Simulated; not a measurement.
# Si3Yb, a composed functional: a self-consistent calculation at fixed positions

Program: an electronic-structure code (development build), plane waves with its own PAW datasets. The cell is a known structure type with other elements put in, at an estimated volume. It was generated, and needn't be a real material.

## Input

Lengths are in Å, energies in eV and positions fractional. Keys for the starting density, mixing and convergence are left out.

```yaml
crystal:
  lattice:
    - [4.06944134, 0.0, 0.0]
    - [0.0, 4.06944134, 0.0]
    - [0.0, 0.0, 4.06944134]
  atoms:
    - { symbol: Si, position: [0.0, 0.5, 0.5] }
    - { symbol: Si, position: [0.5, 0.0, 0.5] }
    - { symbol: Si, position: [0.5, 0.5, 0.0] }
    - { symbol: Yb, position: [0.0, 0.0, 0.0] }
kpoints:
  mp_grid: { grid: [5, 5, 5], shift: [0.0, 0.0, 0.0] }
magnetization:
  spin_polarized: false
scf:
  occupations: { method: fermi_dirac, width: 0.1266 }
  lower_state_search: "off"
hamiltonian:
  pseudopotentials: { kind: paw }
  xc:
    exchange: { pbe: { weight: 1.0, kappa: 0.909, mu: 0.2324 } }
    correlation: pbesol
basis:
  ecutwfc: 420
```

## Result

- Free energy: -15751.9468 eV per cell, -3937.9867 eV per atom (its zero depends on the PAW datasets)
- Energy extrapolated to zero smearing: -15751.8839 eV per cell
- Valence electrons: 36
- k-points at the start of the run: 10
- Spin: not polarised

Electrons near each atom are the smooth valence density's integral over a sphere (radii in Å: Si 1.40, Yb 1.40). The spheres may overlap, only waves up to 11 Å⁻¹ are summed, and the values aren't ionic charges.

| Atom | Electrons |
|---|---|
| Si 1 | 3.26 |
| Si 2 | 3.26 |
| Si 3 | 3.26 |
| Yb 4 | 22.35 |

Long-wave Fourier components of the smooth valence density, as its integral over the cell times exp(-iG·r), in electrons:

| h k l | d, Å | Re | Im |
|---|---|---|---|
| 0 0 1 | 4.069 | 17.1 | 0.00 |
| 0 1 0 | 4.069 | 17.1 | 0.00 |
| 1 0 0 | 4.069 | 17.1 | 0.00 |
| 0 1 1 | 2.877 | 15.0 | 0.00 |
| 0 1 -1 | 2.877 | 15.0 | 0.00 |
| 1 0 1 | 2.877 | 15.0 | 0.00 |
| 1 0 -1 | 2.877 | 15.0 | 0.00 |
| 1 1 0 | 2.877 | 15.0 | 0.00 |
| 1 -1 0 | 2.877 | 15.0 | 0.00 |
| 1 1 1 | 2.349 | 14.8 | 0.00 |
| 1 1 -1 | 2.349 | 14.8 | 0.00 |
| 1 -1 1 | 2.349 | 14.8 | 0.00 |
| 1 -1 -1 | 2.349 | 14.8 | 0.00 |
| 0 0 2 | 2.035 | 12.1 | 0.00 |

This state isn't known to be the ground state.
